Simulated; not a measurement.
# Sc10Sn6, PBE: a self-consistent calculation at fixed positions

Program: an electronic-structure code (development build), plane waves with its own PAW datasets. The cell is strained, with displaced atoms. It was generated, and needn't be a real material.

## Input

Lengths are in Å, energies in eV and positions fractional. Keys for the starting density, mixing and convergence are left out.

```yaml
crystal:
  lattice:
    - [8.006379, 0.085387, 0.056398]
    - [-3.929242, 7.456429, -0.042304]
    - [0.040899, -0.011811, 5.686306]
  atoms:
    - { symbol: Sc, position: [0.237908, 0.003765, 0.25384] }
    - { symbol: Sc, position: [0.232462, 0.223902, 0.762022] }
    - { symbol: Sc, position: [0.990531, 0.234992, 0.255143] }
    - { symbol: Sc, position: [0.77131, 0.001418, 0.749989] }
    - { symbol: Sc, position: [0.757293, 0.762377, 0.249867] }
    - { symbol: Sc, position: [0.999749, 0.751736, 0.75231] }
    - { symbol: Sc, position: [0.338549, 0.675006, 0.992301] }
    - { symbol: Sc, position: [0.665481, 0.336514, 0.502551] }
    - { symbol: Sc, position: [0.680416, 0.336671, 0.002859] }
    - { symbol: Sc, position: [0.326156, 0.65969, 0.493976] }
    - { symbol: Sn, position: [0.607323, 0.000466, 0.248585] }
    - { symbol: Sn, position: [0.592133, 0.603208, 0.747521] }
    - { symbol: Sn, position: [0.987917, 0.597661, 0.249478] }
    - { symbol: Sn, position: [0.390109, 0.000939, 0.743592] }
    - { symbol: Sn, position: [0.395309, 0.394092, 0.231243] }
    - { symbol: Sn, position: [0.009583, 0.402591, 0.744074] }
kpoints:
  mp_grid: { grid: [3, 3, 3], shift: [0.5, 0.0, 0.0] }
magnetization:
  spin_polarized: false
scf:
  occupations: { method: fermi_dirac }
  lower_state_search: "off"
hamiltonian:
  pseudopotentials: { kind: paw }
  xc: pbe
basis:
  ecutwfc: 420
```

## Result

- Free energy: -57512.5596 eV per cell, -3594.5350 eV per atom (its zero depends on the PAW datasets)
- Energy extrapolated to zero smearing: -57512.3517 eV per cell
- Valence electrons: 194
- k-points at the start of the run: 14
- Spin: not polarised

Electrons near each atom are the smooth valence density's integral over a sphere (radii in Å: Sc 1.40, Sn 1.40). The spheres may overlap, only waves up to 11 Å⁻¹ are summed, and the values aren't ionic charges.

| Atom | Electrons |
|---|---|
| Sc 1 | 9.48 |
| Sc 2 | 9.56 |
| Sc 3 | 9.54 |
| Sc 4 | 9.47 |
| Sc 5 | 9.55 |
| Sc 6 | 9.53 |
| Sc 7 | 9.75 |
| Sc 8 | 9.72 |
| Sc 9 | 9.75 |
| Sc 10 | 9.74 |
| Sn 11 | 12.57 |
| Sn 12 | 12.57 |
| Sn 13 | 12.59 |
| Sn 14 | 12.56 |
| Sn 15 | 12.55 |
| Sn 16 | 12.59 |

Long-wave Fourier components of the smooth valence density, as the integral over the cell of the density times exp(-iG·r), in electrons:

| h k l | d, Å | Re | Im |
|---|---|---|---|
| 0 1 0 | 7.498 | -12.3 | -0.22 |
| 1 0 0 | 7.123 | -10.5 | 0.13 |
| 1 -1 0 | 7.002 | -11.7 | 0.22 |
| 0 0 1 | 5.686 | 0.74 | 0.12 |
| 0 1 -1 | 4.540 | 0.73 | -0.28 |
| 0 1 1 | 4.521 | -1.39 | -0.62 |
| 1 0 1 | 4.467 | 2.30 | 0.28 |
| 1 -1 1 | 4.445 | 1.42 | 0.21 |
| 1 0 -1 | 4.420 | -4.14 | -0.76 |
| 1 -1 -1 | 4.383 | 1.46 | 0.07 |
| 1 1 0 | 4.279 | -8.66 | -2.03 |
| 1 -2 0 | 4.201 | -5.56 | 0.39 |
| 2 -1 0 | 4.002 | -11.0 | -1.38 |
| 0 2 0 | 3.749 | 2.06 | -2.68 |

This state isn't known to be the ground state.
